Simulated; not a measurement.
# Zr2B4, a composed functional: a self-consistent calculation at fixed positions

Program: an electronic-structure code (development build), plane waves with its own PAW datasets. The cell is a known structure type with other elements put in, at an estimated volume, with no exact symmetry. It was generated, and needn't be a real material.

## Input

Lengths are in Å, energies in eV and positions fractional. Keys for the starting density, mixing and convergence are left out.

```yaml
crystal:
  lattice:
    - [1.61007359, 2.71774792, -3.61588059]
    - [-1.66456992, 2.72534383, -0.01854715]
    - [1.65061608, 2.69341887, 3.61516328]
  atoms:
    - { symbol: Zr, position: [0.017719, 0.956442, 0.02709] }
    - { symbol: Zr, position: [0.516376, 0.960664, 0.516695] }
    - { symbol: B, position: [0.424067, 0.360994, 0.898691] }
    - { symbol: B, position: [0.902161, 0.356386, 0.409859] }
    - { symbol: B, position: [0.102769, 0.62164, 0.589785] }
    - { symbol: B, position: [0.61838, 0.63181, 0.086849] }
kpoints:
  mp_grid: { grid: [3, 4, 3], shift: [0, 0, 0] }
magnetization:
  spin_polarized: false
scf:
  occupations: { method: fermi_dirac, width: 0.1087 }
hamiltonian:
  pseudopotentials: { kind: paw }
  xc:
    exchange: pbe
    correlation: pbe
    exx: { coeff: 0.347, omega: 0.32 }
basis:
  ecutwfc: 420
```

## Result

The hybrid ran on the mesh above. Its free energy and density were then corrected to a 4×6×4 mesh, by adding the change that a PBE run showed between the two meshes.

- Free energy: -9003.9992 eV per cell, -1500.6665 eV per atom (its zero depends on the PAW datasets)
- Valence electrons: 36
- k-points at the start of the run: 19
- Spin: not polarised

Electrons near each atom are the smooth valence density's integral over a sphere (radii in Å: Zr 1.40, B 1.15). The spheres may overlap, only waves up to 11 Å⁻¹ are summed, and the values aren't ionic charges.

| Atom | Electrons |
|---|---|
| Zr 1 | 10.21 |
| Zr 2 | 10.23 |
| B 3 | 3.14 |
| B 4 | 3.21 |
| B 5 | 3.14 |
| B 6 | 3.20 |

Long-wave Fourier components of the smooth valence density, as its integral over the cell times exp(-iG·r), in electrons:

| h k l | d, Å | Re | Im |
|---|---|---|---|
| 0 0 1 | 4.442 | -0.15 | -0.39 |
| 1 0 0 | 4.416 | -0.03 | 0.35 |
| 1 0 -1 | 3.615 | 7.37 | 1.17 |
| 1 1 0 | 2.930 | -0.02 | 0.05 |
| 0 1 1 | 2.906 | 0.15 | -0.20 |
| 0 1 0 | 2.832 | 7.09 | 2.69 |
| 1 0 1 | 2.802 | 8.60 | -2.54 |
| 1 1 1 | 2.715 | 8.13 | 0.18 |
| 1 1 -1 | 2.244 | 9.40 | 2.10 |
| 0 0 2 | 2.221 | 8.42 | -1.98 |
| 1 0 -2 | 2.219 | 0.01 | 0.69 |
| 1 -1 -1 | 2.216 | 9.48 | -2.01 |
| 2 0 -1 | 2.209 | 0.01 | -0.14 |
| 2 0 0 | 2.208 | 8.17 | -1.72 |

This state isn't known to be the ground state.
